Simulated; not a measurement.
# K2CaC2O6, a composed functional: a self-consistent calculation at fixed positions

Program: an electronic-structure code (development build), plane waves with its own PAW datasets. The cell is strained, with displaced atoms. It was generated, and needn't be a real material.

## Input

Lengths are in Å, energies in eV and positions fractional. Keys for the starting density, mixing and convergence are left out.

```yaml
crystal:
  lattice:
    - [5.383847, 0.019297, -0.07462]
    - [-2.675211, 4.872268, -0.107019]
    - [-2.770202, 1.430382, 6.316966]
  atoms:
    - { symbol: K, position: [0.204397, 0.78351, 0.633661] }
    - { symbol: K, position: [0.79247, 0.211135, 0.369208] }
    - { symbol: Ca, position: [0.990554, 0.995545, 0.99721] }
    - { symbol: C, position: [0.583879, 0.401041, 0.767479] }
    - { symbol: C, position: [0.403673, 0.578687, 0.231188] }
    - { symbol: O, position: [0.732308, 0.275715, 0.77281] }
    - { symbol: O, position: [0.728646, 0.687701, 0.762038] }
    - { symbol: O, position: [0.313672, 0.264471, 0.760984] }
    - { symbol: O, position: [0.263578, 0.716637, 0.229113] }
    - { symbol: O, position: [0.679446, 0.720089, 0.241176] }
    - { symbol: O, position: [0.273649, 0.31122, 0.240416] }
kpoints:
  mp_grid: { grid: [4, 4, 3], shift: [0.0, 0.0, 0.0] }
magnetization:
  spin_polarized: false
scf:
  occupations: { method: fermi_dirac }
  lower_state_search: "off"
hamiltonian:
  pseudopotentials: { kind: paw }
  xc: { exchange: { rpbe: 0.76, b88: 0.24 }, correlation: pbesol }
basis:
  ecutwfc: 420
```

## Result

- Free energy: -8850.4897 eV per cell, -804.5900 eV per atom (its zero depends on the PAW datasets)
- Energy extrapolated to zero smearing: -8850.4897 eV per cell
- Valence electrons: 72
- k-points at the start of the run: 26
- Spin: not polarised

Electrons near each atom are the smooth valence density's integral over a sphere (radii in Å: K 1.40, Ca 1.40, C 1.06, O 0.95). The spheres may overlap, only waves up to 11 Å⁻¹ are summed, and the values aren't ionic charges.

| Atom | Electrons |
|---|---|
| K 1 | 7.84 |
| K 2 | 7.84 |
| Ca 3 | 8.45 |
| C 4 | 5.73 |
| C 5 | 5.85 |
| O 6 | 5.99 |
| O 7 | 5.83 |
| O 8 | 5.98 |
| O 9 | 5.95 |
| O 10 | 5.96 |
| O 11 | 5.95 |

Long-wave Fourier components of the smooth valence density, as its integral over the cell times exp(-iG·r), in electrons:

| h k l | d, Å | Re | Im |
|---|---|---|---|
| 0 0 1 | 6.318 | 1.91 | 0.20 |
| 0 1 0 | 4.790 | -2.01 | -0.11 |
| 1 -1 -1 | 4.557 | -2.97 | 0.28 |
| 1 0 0 | 4.529 | -0.73 | 0.22 |
| 1 0 -1 | 4.318 | 8.72 | 0.08 |
| 0 1 1 | 4.235 | 8.46 | 1.06 |
| 1 -1 0 | 4.219 | 8.35 | -0.03 |
| 0 1 -1 | 3.503 | -0.85 | -0.68 |
| 1 -1 -2 | 3.329 | -1.31 | 0.22 |
| 1 0 1 | 3.261 | -1.52 | 0.55 |
| 0 0 2 | 3.159 | -26.9 | 0.57 |
| 1 0 -2 | 3.035 | 27.6 | 0.72 |
| 1 -1 1 | 2.958 | 25.8 | -0.14 |
| 0 1 2 | 2.910 | 27.0 | 0.70 |

This state isn't known to be the ground state.
